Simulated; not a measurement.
# Pd, PBE: a self-consistent calculation at fixed positions

Program: an electronic-structure code (development build), plane waves with its own PAW datasets. The system is an isolated atom, molecule or cluster in a periodic box.

## Input

Lengths are in Å, energies in eV and positions fractional. Keys for the starting density, mixing and convergence are left out.

```yaml
crystal:
  lattice:
    - [6.939136, 0.0, 0.0]
    - [0.0, 6.955213, 0.0]
    - [0.0, 0.0, 8.440586]
  atoms:
    - { symbol: Pd, position: [0.242114, 0.815813, 0.449907] }
kpoints:
  mp_grid: { grid: [1, 1, 1], shift: [0.0, 0.0, 0.0] }
magnetization:
  spin_polarized: false
scf:
  occupations: { method: fermi_dirac }
  lower_state_search: "off"
hamiltonian:
  pseudopotentials: { kind: paw }
  xc: pbe
basis:
  ecutwfc: 420
```

## Result

- Free energy: -6969.1799 eV per cell, -6969.1799 eV per atom (its zero depends on the PAW datasets)
- Energy extrapolated to zero smearing: -6969.1305 eV per cell
- Valence electrons: 18
- k-points at the start of the run: 1
- Spin: not polarised

Electrons near each atom are the smooth valence density's integral over a sphere (radii in Å: Pd 1.40). The spheres may overlap, only waves up to 11 Å⁻¹ are summed, and the values aren't ionic charges.

| Atom | Electrons |
|---|---|
| Pd 1 | 16.97 |

Long-wave Fourier components of the smooth valence density, as its integral over the cell times exp(-iG·r), in electrons:

| h k l | d, Å | Re | Im |
|---|---|---|---|
| 0 0 1 | 8.441 | -16.1 | -5.25 |
| 0 1 0 | 6.955 | 6.63 | 15.1 |
| 1 0 0 | 6.939 | 0.82 | -16.5 |
| 0 1 1 | 5.368 | -1.54 | -15.5 |
| 0 1 -1 | 5.368 | -10.4 | -11.6 |
| 1 0 1 | 5.360 | -5.55 | 14.6 |
| 1 0 -1 | 5.360 | 4.09 | 15.0 |
| 1 1 0 | 4.912 | 14.2 | -5.41 |
| 1 -1 0 | 4.912 | -13.6 | -6.78 |
| 1 1 1 | 4.246 | -14.4 | 0.71 |
| 1 1 -1 | 4.246 | -11.2 | 9.04 |
| 1 -1 1 | 4.246 | 10.3 | 10.1 |
| 1 -1 -1 | 4.246 | 14.2 | 2.13 |
| 0 0 2 | 4.220 | 11.6 | 8.47 |

This state isn't known to be the ground state.
